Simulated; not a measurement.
# Au2Hf, PBE: a self-consistent calculation at fixed positions

Program: an electronic-structure code (development build), plane waves with its own PAW datasets. The cell is a known structure type with other elements put in, then strained and with its atoms displaced. It was generated, and needn't be a real material.

## Input

Lengths are in Å, energies in eV and positions fractional. Keys for the starting density, mixing and convergence are left out.

```yaml
crystal:
  lattice:
    - [-2.047237, 2.102438, 2.490765]
    - [2.158691, -2.13944, 2.609163]
    - [2.027921, 2.120125, -2.520275]
  atoms:
    - { symbol: Au, position: [0.743341, 0.243526, 0.486795] }
    - { symbol: Au, position: [0.248938, 0.751211, 0.512027] }
    - { symbol: Hf, position: [0.986588, 0.00206, 0.000958] }
kpoints:
  mp_grid: { grid: [6, 5, 6], shift: [0.5, 0.0, 0.5] }
magnetization:
  spin_polarized: false
scf:
  occupations: { method: fermi_dirac, width: 0.0489 }
  lower_state_search: "off"
hamiltonian:
  pseudopotentials: { kind: paw }
  xc: pbe
basis:
  ecutwfc: 420
```

## Result

- Free energy: -42014.8286 eV per cell, -14004.9429 eV per atom (its zero depends on the PAW datasets)
- Energy extrapolated to zero smearing: -42014.8237 eV per cell
- Valence electrons: 64
- k-points at the start of the run: 90
- Spin: not polarised

Electrons near each atom are the smooth valence density's integral over a sphere (radii in Å: Au 1.40, Hf 1.40). The spheres may overlap, only waves up to 11 Å⁻¹ are summed, and the values aren't ionic charges.

| Atom | Electrons |
|---|---|
| Au 1 | 18.75 |
| Au 2 | 18.74 |
| Hf 3 | 25.31 |

Long-wave Fourier components of the smooth valence density, as its integral over the cell times exp(-iG·r), in electrons:

| h k l | d, Å | Re | Im |
|---|---|---|---|
| 0 1 0 | 3.304 | 19.1 | -0.23 |
| 0 1 -1 | 3.274 | 19.8 | -0.12 |
| 1 0 0 | 3.229 | 17.8 | 1.53 |
| 1 0 -1 | 3.167 | 16.5 | 1.60 |
| 1 -1 0 | 2.985 | -5.89 | 1.52 |
| 0 0 1 | 2.959 | -5.65 | -0.19 |
| 1 1 -1 | 2.548 | -4.28 | 0.47 |
| 1 -1 1 | 2.111 | 28.1 | 1.34 |
| 1 -1 -1 | 2.092 | 27.7 | 1.37 |
| 0 2 -1 | 1.978 | 25.8 | 0.17 |
| 1 1 0 | 1.951 | 25.2 | 1.39 |
| 1 1 -2 | 1.911 | 24.4 | 1.39 |
| 2 0 -1 | 1.900 | 24.0 | 2.55 |
| 1 -2 1 | 1.792 | 9.87 | 1.10 |

This state isn't known to be the ground state.
